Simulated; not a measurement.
# CZr, a composed functional: a self-consistent calculation at fixed positions

Program: an electronic-structure code (development build), plane waves with its own PAW datasets. The cell matches entry 1539492 of the Crystallography Open Database, at 1.022 times its volume per atom.

## Input

Lengths are in Å, energies in eV and positions fractional. Keys for the starting density, mixing and convergence are left out.

```yaml
crystal:
  lattice:
    - [0.0, 2.38214711, 2.38214711]
    - [2.38214711, 0.0, 2.38214711]
    - [2.38214711, 2.38214711, 0.0]
  atoms:
    - { symbol: C, position: [0.0, 0.0, 0.0] }
    - { symbol: Zr, position: [0.5, 0.5, 0.5] }
kpoints:
  mp_grid: { grid: [6, 6, 6], shift: [0.0, 0.0, 0.0] }
magnetization:
  spin_polarized: false
scf:
  occupations: { method: fermi_dirac }
hamiltonian:
  pseudopotentials: { kind: paw }
  xc:
    exchange: { pbe: { weight: 1.0, kappa: 0.765, mu: 0.164 } }
    correlation: { pbesol: 1.0 }
basis:
  ecutwfc: 420
```

## Result

- Free energy: -4405.8740 eV per cell, -2202.9370 eV per atom (its zero depends on the PAW datasets)
- Energy extrapolated to zero smearing: -4405.8671 eV per cell
- Valence electrons: 16
- k-points at the start of the run: 16
- Spin: not polarised

Electrons near each atom are the smooth valence density's integral over a sphere (radii in Å: C 1.06, Zr 1.40). The spheres may overlap, only waves up to 11 Å⁻¹ are summed, and the values aren't ionic charges.

| Atom | Electrons |
|---|---|
| C 1 | 3.77 |
| Zr 2 | 10.18 |

Long-wave Fourier components of the smooth valence density, as its integral over the cell times exp(-iG·r), in electrons:

| h k l | d, Å | Re | Im |
|---|---|---|---|
| 0 0 1 | 2.751 | -3.13 | 0.00 |
| 0 1 0 | 2.751 | -3.13 | 0.00 |
| 1 0 0 | 2.751 | -3.13 | 0.00 |
| 1 1 1 | 2.751 | -3.13 | 0.00 |
| 0 1 1 | 2.382 | 6.06 | 0.00 |
| 1 0 1 | 2.382 | 6.06 | 0.00 |
| 1 1 0 | 2.382 | 6.06 | 0.00 |
| 1 2 1 | 1.684 | 2.76 | 0.00 |
| 2 1 1 | 1.684 | 2.76 | 0.00 |
| 0 1 -1 | 1.684 | 2.76 | 0.00 |
| 1 0 -1 | 1.684 | 2.76 | 0.00 |
| 1 1 2 | 1.684 | 2.76 | 0.00 |
| 1 -1 0 | 1.684 | 2.76 | 0.00 |
| 0 1 2 | 1.437 | -0.90 | 0.00 |

This state isn't known to be the ground state.
